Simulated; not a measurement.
# Fe2O5Tl3Br2, a composed functional +U: a self-consistent calculation at fixed positions

Program: an electronic-structure code (development build), plane waves with its own PAW datasets. The cell is a known structure type with other elements put in, at an estimated volume. It was generated, and needn't be a real material.

## Input

Lengths are in Å, energies in eV and positions fractional. Keys for the starting density, mixing and convergence are left out.

```yaml
crystal:
  lattice:
    - [0.0, 3.874514, 0.0]
    - [3.874514, 0.0, 0.0]
    - [1.937257, 1.937257, -12.449833]
  atoms:
    - { symbol: Fe, position: [0.42647, 0.42647, 0.14706] }
    - { symbol: Fe, position: [0.57353, 0.57353, 0.85294] }
    - { symbol: O, position: [0.08382, 0.58382, 0.83236] }
    - { symbol: O, position: [0.58382, 0.08382, 0.83236] }
    - { symbol: O, position: [0.91618, 0.41618, 0.16764] }
    - { symbol: O, position: [0.41618, 0.91618, 0.16764] }
    - { symbol: Tl, position: [0.14647, 0.14647, 0.70706] }
    - { symbol: Tl, position: [0.85353, 0.85353, 0.29294] }
    - { symbol: Br, position: [0.29987, 0.29987, 0.40026] }
    - { symbol: Br, position: [0.70013, 0.70013, 0.59974] }
    - { symbol: Tl, position: [0.0, 0.0, 0.0] }
    - { symbol: O, position: [0.5, 0.5, 0.0] }
kpoints:
  mp_grid: { grid: [5, 5, 2], shift: [0.5, 0.5, 0.0] }
magnetization:
  spin_polarized: false
scf:
  occupations: { method: fermi_dirac }
  lower_state_search: "off"
hamiltonian:
  pseudopotentials: { kind: paw }
  xc: { exchange: { rpw86: 0.3, rpbe: 0.7 }, correlation: lda }
  hubbard:
    projectors: all-electron-ortho-atomic
    sites: [{ species: Fe, l: d, u_eff: 2.19 }]
basis:
  ecutwfc: 420
```

## Result

- Free energy: -52321.8721 eV per cell, -4360.1560 eV per atom (its zero depends on the PAW datasets)
- Energy extrapolated to zero smearing: -52321.7483 eV per cell
- Valence electrons: 115
- k-points at the start of the run: 18
- Spin: not polarised

Electrons near each atom are the smooth valence density's integral over a sphere (radii in Å: Fe 1.40, O 0.95, Tl 1.40, Br 1.40). The spheres may overlap, only waves up to 11 Å⁻¹ are summed, and the values aren't ionic charges.

| Atom | Electrons |
|---|---|
| Fe 1 | 16.44 |
| Fe 2 | 16.44 |
| O 3 | 5.67 |
| O 4 | 5.67 |
| O 5 | 5.67 |
| O 6 | 5.67 |
| Tl 7 | 11.18 |
| Tl 8 | 11.18 |
| Br 9 | 6.09 |
| Br 10 | 6.09 |
| Tl 11 | 11.16 |
| O 12 | 5.69 |

Eigenvalues of the Hubbard occupation matrices (for one spin):

- Fe 1 3d: 0.25 0.31 0.84 0.90 0.90
- Fe 2 3d: 0.25 0.31 0.84 0.90 0.90

Long-wave Fourier components of the smooth valence density, as its integral over the cell times exp(-iG·r), in electrons:

| h k l | d, Å | Re | Im |
|---|---|---|---|
| 0 0 1 | 12.450 | 31.5 | 0.00 |
| 0 0 2 | 6.225 | -18.0 | 0.00 |
| 0 0 3 | 4.150 | -15.2 | 0.00 |
| 0 1 0 | 3.828 | -11.3 | 0.00 |
| 0 1 1 | 3.828 | -11.3 | 0.00 |
| 1 0 0 | 3.828 | -11.3 | 0.00 |
| 1 0 1 | 3.828 | -11.3 | 0.00 |
| 0 1 2 | 3.511 | -10.3 | 0.00 |
| 0 1 -1 | 3.511 | -10.3 | 0.00 |
| 1 0 2 | 3.511 | -10.3 | 0.00 |
| 1 0 -1 | 3.511 | -10.3 | 0.00 |
| 0 0 4 | 3.112 | -15.0 | 0.00 |
| 0 1 3 | 3.058 | 10.4 | 0.00 |
| 0 1 -2 | 3.058 | 10.4 | 0.00 |

This state isn't known to be the ground state.
